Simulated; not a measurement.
# SbNiTb, r2SCAN: a self-consistent calculation at fixed positions

Program: an electronic-structure code (development build), plane waves with its own PAW datasets. The cell is strained, with displaced atoms. It was generated, and needn't be a real material.

## Input

Lengths are in Å, energies in eV and positions fractional. Keys for the starting density, mixing and convergence are left out.

```yaml
crystal:
  lattice:
    - [0.006325, 3.196606, 3.088846]
    - [3.19529, 0.061643, 3.033528]
    - [3.232305, 3.178303, 0.024627]
  atoms:
    - { symbol: Sb, position: [0.015355, 0.969418, 0.032371] }
    - { symbol: Ni, position: [0.269169, 0.291118, 0.202931] }
    - { symbol: Tb, position: [0.540063, 0.473495, 0.497864] }
kpoints:
  mp_grid: { grid: [5, 5, 5], shift: [0.0, 0.5, 0.5] }
magnetization:
  spin_polarized: false
scf:
  occupations: { method: cold, width: 0.0133 }
hamiltonian:
  pseudopotentials: { kind: paw }
  xc: r2scan
basis:
  ecutwfc: 500
```

## Result

- Free energy: -22298.1124 eV per cell, -7432.7041 eV per atom (its zero depends on the PAW datasets)
- Energy extrapolated to zero smearing: -22298.1124 eV per cell
- Valence electrons: 52
- k-points at the start of the run: 63
- Spin: not polarised

Electrons near each atom are the smooth valence density's integral over a sphere (radii in Å: Sb 1.40, Ni 1.38, Tb 1.40). The spheres may overlap, only waves up to 11 Å⁻¹ are summed, and the values aren't ionic charges.

| Atom | Electrons |
|---|---|
| Sb 1 | 13.37 |
| Ni 2 | 17.93 |
| Tb 3 | 16.98 |

Long-wave Fourier components of the smooth valence density, as its integral over the cell times exp(-iG·r), in electrons:

| h k l | d, Å | Re | Im |
|---|---|---|---|
| 1 1 1 | 3.657 | -1.71 | 14.7 |
| 1 0 0 | 3.649 | -4.32 | -12.5 |
| 0 0 1 | 3.617 | 1.22 | -16.4 |
| 0 1 0 | 3.562 | -6.71 | -14.5 |
| 0 1 1 | 3.210 | 7.28 | 1.55 |
| 1 0 1 | 3.156 | 6.77 | -8.03 |
| 1 1 0 | 3.048 | 7.82 | 4.97 |
| 1 1 2 | 2.266 | 26.6 | -0.12 |
| 1 -1 0 | 2.235 | 25.7 | -3.85 |
| 1 0 -1 | 2.222 | 25.3 | -6.19 |
| 2 1 1 | 2.221 | 25.8 | -6.39 |
| 1 2 1 | 2.199 | 25.7 | -2.44 |
| 0 1 -1 | 2.164 | 23.7 | -2.16 |
| 0 1 2 | 1.931 | -5.02 | 6.95 |

This state isn't known to be the ground state.
